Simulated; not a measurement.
# CdHgO2, PBE: a self-consistent calculation at fixed positions

Program: an electronic-structure code (development build), plane waves with its own PAW datasets. The cell is disordered. It was generated, and needn't be a real material.

## Input

Lengths are in Å, energies in eV and positions fractional. Keys for the starting density, mixing and convergence are left out.

```yaml
crystal:
  lattice:
    - [3.846424, 0.382915, -0.978713]
    - [0.680417, 4.0163, 0.035766]
    - [0.352187, -0.300102, 4.426413]
  atoms:
    - { symbol: Cd, position: [0.743853, 0.350203, 0.992089] }
    - { symbol: Hg, position: [0.261083, 0.945935, 0.638815] }
    - { symbol: O, position: [0.444462, 0.388538, 0.435186] }
    - { symbol: O, position: [0.151478, 0.743917, 0.113748] }
kpoints:
  mp_grid: { grid: [5, 5, 4], shift: [0.5, 0.0, 0.5] }
magnetization:
  spin_polarized: false
scf:
  occupations: { method: fermi_dirac, width: 0.0192 }
  lower_state_search: "off"
hamiltonian:
  pseudopotentials: { kind: paw }
  xc: pbe
basis:
  ecutwfc: 420
```

## Result

- Free energy: -23198.0924 eV per cell, -5799.5231 eV per atom (its zero depends on the PAW datasets)
- Energy extrapolated to zero smearing: -23198.0920 eV per cell
- Valence electrons: 52
- k-points at the start of the run: 50
- Spin: not polarised

Electrons near each atom are the smooth valence density's integral over a sphere (radii in Å: Cd 1.40, Hg 1.40, O 0.95). The spheres may overlap, only waves up to 11 Å⁻¹ are summed, and the values aren't ionic charges.

| Atom | Electrons |
|---|---|
| Cd 1 | 18.48 |
| Hg 2 | 18.45 |
| O 3 | 5.40 |
| O 4 | 5.38 |

Long-wave Fourier components of the smooth valence density, as its integral over the cell times exp(-iG·r), in electrons:

| h k l | d, Å | Re | Im |
|---|---|---|---|
| 0 0 1 | 4.382 | 5.25 | 7.36 |
| 0 1 0 | 3.941 | 0.90 | -5.84 |
| 1 0 0 | 3.802 | -3.40 | -5.11 |
| 1 1 0 | 3.159 | 20.8 | -13.5 |
| 1 0 -1 | 3.146 | -0.21 | 21.4 |
| 0 1 -1 | 2.931 | -11.4 | -17.2 |
| 0 1 1 | 2.930 | -13.1 | 2.44 |
| 1 1 -1 | 2.752 | -2.90 | -1.22 |
| 1 0 1 | 2.658 | 10.6 | 17.5 |
| 1 -1 0 | 2.447 | -12.7 | -19.9 |
| 1 1 1 | 2.407 | 18.7 | -1.35 |
| 1 -1 -1 | 2.243 | -16.1 | 1.20 |
| 0 0 2 | 2.191 | 11.4 | -8.63 |
| 1 0 -2 | 2.054 | 8.74 | 13.2 |

This state isn't known to be the ground state.
